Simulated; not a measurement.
# Si4S8, a composed functional: a self-consistent calculation at fixed positions

Program: an electronic-structure code (development build), plane waves with its own PAW datasets. The cell is a known structure type with other elements put in, then strained and with its atoms displaced. It was generated, and needn't be a real material.

## Input

Lengths are in Å, energies in eV and positions fractional. Keys for the starting density, mixing and convergence are left out.

```yaml
crystal:
  lattice:
    - [0.023674, 5.521469, -0.028142]
    - [5.198255, 0.022042, -0.041003]
    - [2.688542, 2.82133, -9.686735]
  atoms:
    - { symbol: Si, position: [0.564326, 0.805125, 0.379631] }
    - { symbol: Si, position: [0.955875, 0.693484, 0.616823] }
    - { symbol: Si, position: [0.811152, 0.048277, 0.882009] }
    - { symbol: Si, position: [0.685129, 0.436047, 0.11666] }
    - { symbol: S, position: [0.703131, 0.367424, 0.733461] }
    - { symbol: S, position: [0.073906, 0.912707, 0.751262] }
    - { symbol: S, position: [0.788206, 0.599825, 0.260071] }
    - { symbol: S, position: [0.431014, 0.129955, 0.263149] }
    - { symbol: S, position: [0.245107, 0.558944, 0.494394] }
    - { symbol: S, position: [0.744535, 0.938053, 0.497103] }
    - { symbol: S, position: [0.544423, 0.761154, 0.987426] }
    - { symbol: S, position: [0.94648, 0.265644, 0.992459] }
kpoints:
  mp_grid: { grid: [4, 4, 2], shift: [0.5, 0.0, 0.5] }
magnetization:
  spin_polarized: false
scf:
  occupations: { method: fermi_dirac }
  lower_state_search: "off"
hamiltonian:
  pseudopotentials: { kind: paw }
  xc: { exchange: rpw86, correlation: lda }
total_charge: 2
basis:
  ecutwfc: 420
```

## Result

- Free energy: -10123.8778 eV per cell, -843.6565 eV per atom (its zero depends on the PAW datasets)
- Energy extrapolated to zero smearing: -10123.7113 eV per cell
- Valence electrons: 62
- k-points at the start of the run: 16
- Spin: not polarised

Electrons near each atom are the smooth valence density's integral over a sphere (radii in Å: Si 1.40, S 1.32). The spheres may overlap, only waves up to 11 Å⁻¹ are summed, and the values aren't ionic charges.

| Atom | Electrons |
|---|---|
| Si 1 | 4.47 |
| Si 2 | 4.10 |
| Si 3 | 4.52 |
| Si 4 | 4.14 |
| S 5 | 5.44 |
| S 6 | 5.48 |
| S 7 | 5.54 |
| S 8 | 5.50 |
| S 9 | 5.61 |
| S 10 | 5.53 |
| S 11 | 5.56 |
| S 12 | 5.56 |

Long-wave Fourier components of the smooth valence density, as its integral over the cell times exp(-iG·r), in electrons:

| h k l | d, Å | Re | Im |
|---|---|---|---|
| 0 0 1 | 9.651 | -1.37 | 0.35 |
| 1 0 1 | 5.322 | 0.39 | 14.4 |
| 1 0 0 | 5.294 | -0.37 | 13.8 |
| 0 1 1 | 5.039 | 0.56 | -3.98 |
| 0 1 0 | 4.999 | 0.18 | 4.48 |
| 0 0 2 | 4.825 | 0.88 | 2.07 |
| 1 0 2 | 4.211 | 0.33 | -3.64 |
| 1 0 -1 | 4.169 | 0.15 | -4.56 |
| 0 1 2 | 4.075 | -1.50 | 9.21 |
| 0 1 -1 | 4.012 | 0.14 | -8.13 |
| 1 1 1 | 3.800 | 0.77 | -0.60 |
| 1 -1 0 | 3.769 | -0.56 | 0.72 |
| 1 1 2 | 3.559 | -0.95 | 0.24 |
| 1 -1 -1 | 3.516 | 0.60 | 0.96 |

This state isn't known to be the ground state.
